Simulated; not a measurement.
# Rb7O2Au5, r2SCAN: a self-consistent calculation at fixed positions

Program: an electronic-structure code (development build), plane waves with its own PAW datasets. The cell is a slab in vacuum. It was generated, and needn't be a real material.

## Input

Lengths are in Å, energies in eV and positions fractional. Keys for the starting density, mixing and convergence are left out.

```yaml
crystal:
  lattice:
    - [5.705124, 0.0, 0.0]
    - [0.07441, -9.310643, 0.0]
    - [0.0, 0.0, 23.35111331]
  atoms:
    - { symbol: Rb, position: [0.406969, 0.928266, 0.63320357] }
    - { symbol: O, position: [0.444516, 0.616676, 0.6237073] }
    - { symbol: O, position: [0.39435, 0.193, 0.62661515] }
    - { symbol: Au, position: [0.441883, 0.434727, 0.61922742] }
    - { symbol: Au, position: [0.934833, 0.421405, 0.48227446] }
    - { symbol: Au, position: [0.41909, 0.931383, 0.396747] }
    - { symbol: Rb, position: [0.89098, 0.228006, 0.61568919] }
    - { symbol: Rb, position: [0.939528, 0.650465, 0.61920552] }
    - { symbol: Rb, position: [0.412701, 0.657823, 0.49752074] }
    - { symbol: Rb, position: [0.403151, 0.190733, 0.50388392] }
    - { symbol: Rb, position: [0.9547, 0.687776, 0.37430304] }
    - { symbol: Rb, position: [0.911721, 0.149153, 0.38297263] }
    - { symbol: Au, position: [0.419073, 0.44156, 0.36679643] }
    - { symbol: Au, position: [0.923374, 0.927131, 0.50367744] }
kpoints:
  mp_grid: { grid: [3, 2, 1], shift: [0.5, 0.0, 0.0] }
magnetization:
  spin_polarized: false
scf:
  occupations: { method: fermi_dirac }
hamiltonian:
  pseudopotentials: { kind: paw }
  xc: r2scan
basis:
  ecutwfc: 500
efield:
  axis: 3
  dipole_correction: true
```

## Result

- Free energy: -89901.0635 eV per cell, -6421.5045 eV per atom (its zero depends on the PAW datasets)
- Energy extrapolated to zero smearing: -89901.0522 eV per cell
- Valence electrons: 170
- k-points at the start of the run: 4
- Spin: not polarised

Electrons near each atom are the smooth valence density's integral over a sphere (radii in Å: Rb 1.40, O 0.95, Au 1.40). The spheres may overlap, only waves up to 11 Å⁻¹ are summed, and the values aren't ionic charges.

| Atom | Electrons |
|---|---|
| Rb 1 | 7.50 |
| O 2 | 5.86 |
| O 3 | 5.54 |
| Au 4 | 18.50 |
| Au 5 | 17.80 |
| Au 6 | 17.79 |
| Rb 7 | 7.48 |
| Rb 8 | 7.47 |
| Rb 9 | 7.46 |
| Rb 10 | 7.47 |
| Rb 11 | 7.44 |
| Rb 12 | 7.45 |
| Au 13 | 17.76 |
| Au 14 | 17.77 |

Long-wave Fourier components of the smooth valence density, as its integral over the cell times exp(-iG·r), in electrons:

| h k l | d, Å | Re | Im |
|---|---|---|---|
| 0 0 1 | 23.351 | -137 | 0.59 |
| 0 0 2 | 11.676 | 59.2 | 0.47 |
| 0 1 0 | 9.311 | -15.4 | -6.39 |
| 0 1 1 | 8.649 | 13.9 | -1.59 |
| 0 1 -1 | 8.649 | 5.21 | 10.6 |
| 0 0 3 | 7.784 | 16.1 | -3.79 |
| 0 1 2 | 7.279 | -3.13 | 11.0 |
| 0 1 -2 | 7.279 | 10.5 | -11.2 |
| 0 1 3 | 5.972 | -8.16 | -16.2 |
| 0 1 -3 | 5.972 | -20.5 | 8.64 |
| 0 0 4 | 5.838 | -47.6 | 8.35 |
| 1 0 0 | 5.705 | -18.2 | -12.5 |
| 1 0 1 | 5.542 | 7.38 | 2.46 |
| 1 0 -1 | 5.542 | 8.06 | 11.2 |

This state isn't known to be the ground state.
